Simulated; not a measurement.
# O6Ti2B2, r2SCAN: a self-consistent calculation at fixed positions

Program: an electronic-structure code (development build), plane waves with its own PAW datasets. The cell is strained, with displaced atoms. It was generated, and needn't be a real material.

## Input

Lengths are in Å, energies in eV and positions fractional. Keys for the starting density, mixing and convergence are left out.

```yaml
crystal:
  lattice:
    - [2.415773, 3.940971, 0.049832]
    - [-2.28106, 3.863194, -0.047115]
    - [0.058493, -2.599712, 5.028474]
  atoms:
    - { symbol: O, position: [0.931968, 0.262154, 0.764854] }
    - { symbol: O, position: [0.5449, 0.946252, 0.746982] }
    - { symbol: O, position: [0.251535, 0.533913, 0.744947] }
    - { symbol: O, position: [0.061591, 0.749083, 0.24648] }
    - { symbol: O, position: [0.433216, 0.086133, 0.261977] }
    - { symbol: O, position: [0.743017, 0.436736, 0.255824] }
    - { symbol: Ti, position: [0.989657, 0.018798, 0.019071] }
    - { symbol: Ti, position: [0.503751, 0.486253, 0.484387] }
    - { symbol: B, position: [0.249797, 0.251853, 0.750069] }
    - { symbol: B, position: [0.758607, 0.737978, 0.246704] }
kpoints:
  mp_grid: { grid: [5, 5, 4], shift: [0.0, 0.0, 0.5] }
magnetization:
  spin_polarized: false
scf:
  occupations: { method: fermi_dirac, width: 0.0146 }
  lower_state_search: "off"
hamiltonian:
  pseudopotentials: { kind: paw }
  xc: r2scan
basis:
  ecutwfc: 500
```

## Result

- Free energy: -8743.8188 eV per cell, -874.3819 eV per atom (its zero depends on the PAW datasets)
- Energy extrapolated to zero smearing: -8743.8154 eV per cell
- Valence electrons: 66
- k-points at the start of the run: 50
- Spin: not polarised

Electrons near each atom are the smooth valence density's integral over a sphere (radii in Å: O 0.95, Ti 1.40, B 1.15). The spheres may overlap, only waves up to 11 Å⁻¹ are summed, and the values aren't ionic charges.

| Atom | Electrons |
|---|---|
| O 1 | 5.86 |
| O 2 | 5.92 |
| O 3 | 6.02 |
| O 4 | 5.93 |
| O 5 | 5.88 |
| O 6 | 6.00 |
| Ti 7 | 11.50 |
| Ti 8 | 11.83 |
| B 9 | 5.26 |
| B 10 | 4.31 |

Long-wave Fourier components of the smooth valence density, as its integral over the cell times exp(-iG·r), in electrons:

| h k l | d, Å | Re | Im |
|---|---|---|---|
| 0 0 1 | 5.026 | -0.23 | -1.92 |
| 1 0 0 | 3.976 | -0.38 | 0.24 |
| 0 1 0 | 3.799 | -1.09 | -3.58 |
| 1 1 -1 | 3.776 | -0.23 | 1.74 |
| 0 1 -1 | 3.559 | 10.5 | -0.10 |
| 1 0 -1 | 3.537 | 11.5 | 1.05 |
| 1 1 0 | 3.464 | 10.1 | 0.72 |
| 1 0 1 | 2.820 | 18.9 | 0.14 |
| 1 1 -2 | 2.711 | 16.2 | -0.10 |
| 0 1 1 | 2.684 | 16.9 | -0.56 |
| 0 0 2 | 2.513 | -13.2 | 0.74 |
| 0 1 -2 | 2.441 | -0.56 | 2.45 |
| 1 1 1 | 2.385 | 0.95 | -3.26 |
| 1 0 -2 | 2.385 | 0.77 | 3.42 |

This state isn't known to be the ground state.
